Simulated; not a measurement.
# Y2Au6, PBE: a self-consistent calculation at fixed positions

Program: an electronic-structure code (development build), plane waves with its own PAW datasets. The cell is a known structure type with other elements put in, at an estimated volume. It was generated, and needn't be a real material.

## Input

Lengths are in Å, energies in eV and positions fractional. Keys for the starting density, mixing and convergence are left out.

```yaml
crystal:
  lattice:
    - [2.999676, 5.195589, 0.0]
    - [-2.999676, 5.195589, 0.0]
    - [0.0, 0.0, 4.466724]
  atoms:
    - { symbol: "Y", position: [0.3333, 0.3334, 0.25] }
    - { symbol: "Y", position: [0.6666, 0.6667, 0.75] }
    - { symbol: Au, position: [0.833, 0.833, 0.25] }
    - { symbol: Au, position: [0.167, 0.666, 0.75] }
    - { symbol: Au, position: [0.334, 0.833, 0.25] }
    - { symbol: Au, position: [0.167, 0.167, 0.75] }
    - { symbol: Au, position: [0.833, 0.334, 0.25] }
    - { symbol: Au, position: [0.666, 0.167, 0.75] }
kpoints:
  mp_grid: { grid: [4, 4, 4], shift: [0.0, 0.0, 0.5] }
magnetization:
  spin_polarized: false
scf:
  occupations: { method: fermi_dirac }
  lower_state_search: "off"
hamiltonian:
  pseudopotentials: { kind: paw }
  xc: pbe
basis:
  ecutwfc: 420
```

## Result

- Free energy: -86597.0820 eV per cell, -10824.6352 eV per atom (its zero depends on the PAW datasets)
- Energy extrapolated to zero smearing: -86597.0364 eV per cell
- Valence electrons: 136
- k-points at the start of the run: 14
- Spin: not polarised

Electrons near each atom are the smooth valence density's integral over a sphere (radii in Å: Y 1.40, Au 1.40). The spheres may overlap, only waves up to 11 Å⁻¹ are summed, and the values aren't ionic charges.

| Atom | Electrons |
|---|---|
| Y 1 | 9.14 |
| Y 2 | 9.14 |
| Au 3 | 18.05 |
| Au 4 | 18.05 |
| Au 5 | 18.05 |
| Au 6 | 18.05 |
| Au 7 | 18.05 |
| Au 8 | 18.05 |

Long-wave Fourier components of the smooth valence density, as the integral over the cell of the density times exp(-iG·r), in electrons:

| h k l | d, Å | Re | Im |
|---|---|---|---|
| 0 1 0 | 5.196 | 7.46 | 0.00 |
| 1 0 0 | 5.196 | 7.46 | 0.00 |
| 1 1 0 | 5.196 | 7.46 | 0.00 |
| 0 1 1 | 3.387 | 12.1 | 0.00 |
| 0 1 -1 | 3.387 | -12.1 | 0.00 |
| 1 0 1 | 3.387 | 12.1 | 0.00 |
| 1 0 -1 | 3.387 | -12.1 | 0.00 |
| 1 1 1 | 3.387 | -12.1 | 0.00 |
| 1 1 -1 | 3.387 | 12.1 | 0.00 |
| 1 -1 0 | 3.000 | -12.8 | 0.01 |
| 1 2 0 | 3.000 | -12.8 | 0.00 |
| 2 1 0 | 3.000 | -12.8 | 0.00 |
| 0 2 0 | 2.598 | -34.7 | 0.00 |
| 2 0 0 | 2.598 | -34.7 | 0.00 |

This state isn't known to be the ground state.
